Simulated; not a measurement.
# CoS4Cu2Sn, a composed functional: a self-consistent calculation at fixed positions

Program: an electronic-structure code (development build), plane waves with its own PAW datasets. The cell is a known structure type with other elements put in, at an estimated volume. It was generated, and needn't be a real material.

## Input

Lengths are in Å, energies in eV and positions fractional. Keys for the starting density, mixing and convergence are left out.

```yaml
crystal:
  lattice:
    - [0.0, 5.322845, 0.0]
    - [5.322845, 0.0, 0.0]
    - [2.661423, 2.661423, -5.262286]
  atoms:
    - { symbol: Co, position: [0.0, 0.0, 0.0] }
    - { symbol: S, position: [0.387, 0.387, 0.736] }
    - { symbol: S, position: [0.613, 0.123, 0.264] }
    - { symbol: S, position: [0.877, 0.877, 0.736] }
    - { symbol: S, position: [0.123, 0.613, 0.264] }
    - { symbol: Cu, position: [0.75, 0.25, 0.5] }
    - { symbol: Cu, position: [0.25, 0.75, 0.5] }
    - { symbol: Sn, position: [0.5, 0.5, 0.0] }
kpoints:
  mp_grid: { grid: [2, 2, 2], shift: [0, 0, 0] }
magnetization:
  spin_polarized: false
scf:
  occupations: { method: gaussian, width: 0.1025 }
hamiltonian:
  pseudopotentials: { kind: paw }
  xc:
    exchange: pbe
    correlation: pbe
    exx: { coeff: 0.151, omega: 0.233 }
basis:
  ecutwfc: 420
```

## Result

The hybrid ran on the mesh above. Its free energy and density were then corrected to a 4×4×4 mesh, by adding the change that a PBE run showed between the two meshes.

- Free energy: -28010.8107 eV per cell, -3501.3513 eV per atom (its zero depends on the PAW datasets)
- Valence electrons: 93
- k-points at the start of the run: 4
- Spin: not polarised

Electrons near each atom are the smooth valence density's integral over a sphere (radii in Å: Co 1.39, S 1.32, Cu 1.40, Sn 1.40). The spheres may overlap, only waves up to 11 Å⁻¹ are summed, and the values aren't ionic charges.

| Atom | Electrons |
|---|---|
| Co 1 | 16.51 |
| S 2 | 5.55 |
| S 3 | 5.55 |
| S 4 | 5.55 |
| S 5 | 5.55 |
| Cu 6 | 18.97 |
| Cu 7 | 18.97 |
| Sn 8 | 12.71 |

Long-wave Fourier components of the smooth valence density, as its integral over the cell times exp(-iG·r), in electrons:

| h k l | d, Å | Re | Im |
|---|---|---|---|
| 0 0 1 | 5.262 | -9.60 | 0.00 |
| 0 1 1 | 4.750 | 3.70 | 0.00 |
| 1 0 1 | 4.750 | 3.70 | 0.00 |
| 0 1 0 | 4.750 | 3.70 | 0.00 |
| 1 0 0 | 4.750 | 3.70 | 0.00 |
| 1 1 1 | 3.764 | -8.43 | 0.00 |
| 1 -1 0 | 3.764 | -8.43 | 0.00 |
| 1 1 2 | 3.061 | 50.4 | -10.8 |
| 1 -1 1 | 3.061 | 50.4 | 10.8 |
| 1 -1 -1 | 3.061 | 50.4 | -10.8 |
| 1 1 0 | 3.061 | 50.4 | 10.8 |
| 0 1 2 | 2.929 | 4.78 | 0.00 |
| 1 0 2 | 2.929 | 4.78 | 0.00 |
| 0 1 -1 | 2.929 | 4.78 | 0.00 |

This state isn't known to be the ground state.
